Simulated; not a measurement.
# F8Pd2, a composed functional: a self-consistent calculation at fixed positions

Program: an electronic-structure code (development build), plane waves with its own PAW datasets. The cell is strained, with displaced atoms. It was generated, and needn't be a real material.

## Input

Lengths are in Å, energies in eV and positions fractional. Keys for the starting density, mixing and convergence are left out.

```yaml
crystal:
  lattice:
    - [0.033246, 4.589653, 2.95818]
    - [-0.019009, -4.580885, 2.944278]
    - [4.77099, 0.022023, -2.939822]
  atoms:
    - { symbol: F, position: [0.295073, 0.024092, 0.321753] }
    - { symbol: F, position: [0.704985, 0.97928, 0.689659] }
    - { symbol: F, position: [0.722681, 0.960475, 0.188704] }
    - { symbol: F, position: [0.779715, 0.547918, 0.824761] }
    - { symbol: F, position: [0.789007, 0.50825, 0.309251] }
    - { symbol: F, position: [0.190508, 0.464545, 0.681876] }
    - { symbol: F, position: [0.223586, 0.450646, 0.189058] }
    - { symbol: F, position: [0.259926, 0.044997, 0.822939] }
    - { symbol: Pd, position: [0.999402, 0.996878, 0.992896] }
    - { symbol: Pd, position: [0.73644, 0.235974, 0.501118] }
kpoints:
  mp_grid: { grid: [2, 3, 2], shift: [0, 0, 0] }
magnetization:
  spin_polarized: false
scf:
  occupations: { method: fermi_dirac }
hamiltonian:
  pseudopotentials: { kind: paw }
  xc: { preset: r2scan0, exx: 0.387 }
basis:
  ecutwfc: 500
```

## Result

The hybrid ran on the mesh above. Its free energy and density were then corrected to a 4×4×4 mesh, by adding the change that an r2SCAN run showed between the two meshes.

- Free energy: -20428.1018 eV per cell, -2042.8102 eV per atom (its zero depends on the PAW datasets)
- Valence electrons: 92
- k-points at the start of the run: 8
- Spin: not polarised

Electrons near each atom are the smooth valence density's integral over a sphere (radii in Å: F 0.96, Pd 1.40). The spheres may overlap, only waves up to 11 Å⁻¹ are summed, and the values aren't ionic charges.

| Atom | Electrons |
|---|---|
| F 1 | 6.74 |
| F 2 | 6.76 |
| F 3 | 6.75 |
| F 4 | 6.75 |
| F 5 | 6.59 |
| F 6 | 6.61 |
| F 7 | 6.61 |
| F 8 | 6.65 |
| Pd 9 | 17.44 |
| Pd 10 | 17.48 |

Long-wave Fourier components of the smooth valence density, as its integral over the cell times exp(-iG·r), in electrons:

| h k l | d, Å | Re | Im |
|---|---|---|---|
| 0 0 1 | 4.778 | 0.35 | 0.33 |
| 1 -1 0 | 4.585 | -0.48 | -0.02 |
| 1 0 0 | 4.428 | 13.9 | 13.9 |
| 0 1 -1 | 4.404 | 13.0 | 13.4 |
| 0 1 0 | 4.396 | 15.1 | -15.1 |
| 1 0 -1 | 4.391 | 15.1 | -15.2 |
| 1 -1 1 | 3.327 | 26.6 | 0.17 |
| 1 -1 -1 | 3.290 | 26.7 | -2.01 |
| 1 1 -1 | 2.951 | 0.15 | -1.86 |
| 1 0 1 | 2.694 | 11.3 | -8.10 |
| 0 1 -2 | 2.682 | 11.6 | -10.8 |
| 0 1 1 | 2.677 | 8.78 | 11.6 |
| 1 0 -2 | 2.670 | 8.31 | 8.52 |
| 2 -1 0 | 2.622 | 10.6 | -11.4 |

This state isn't known to be the ground state.
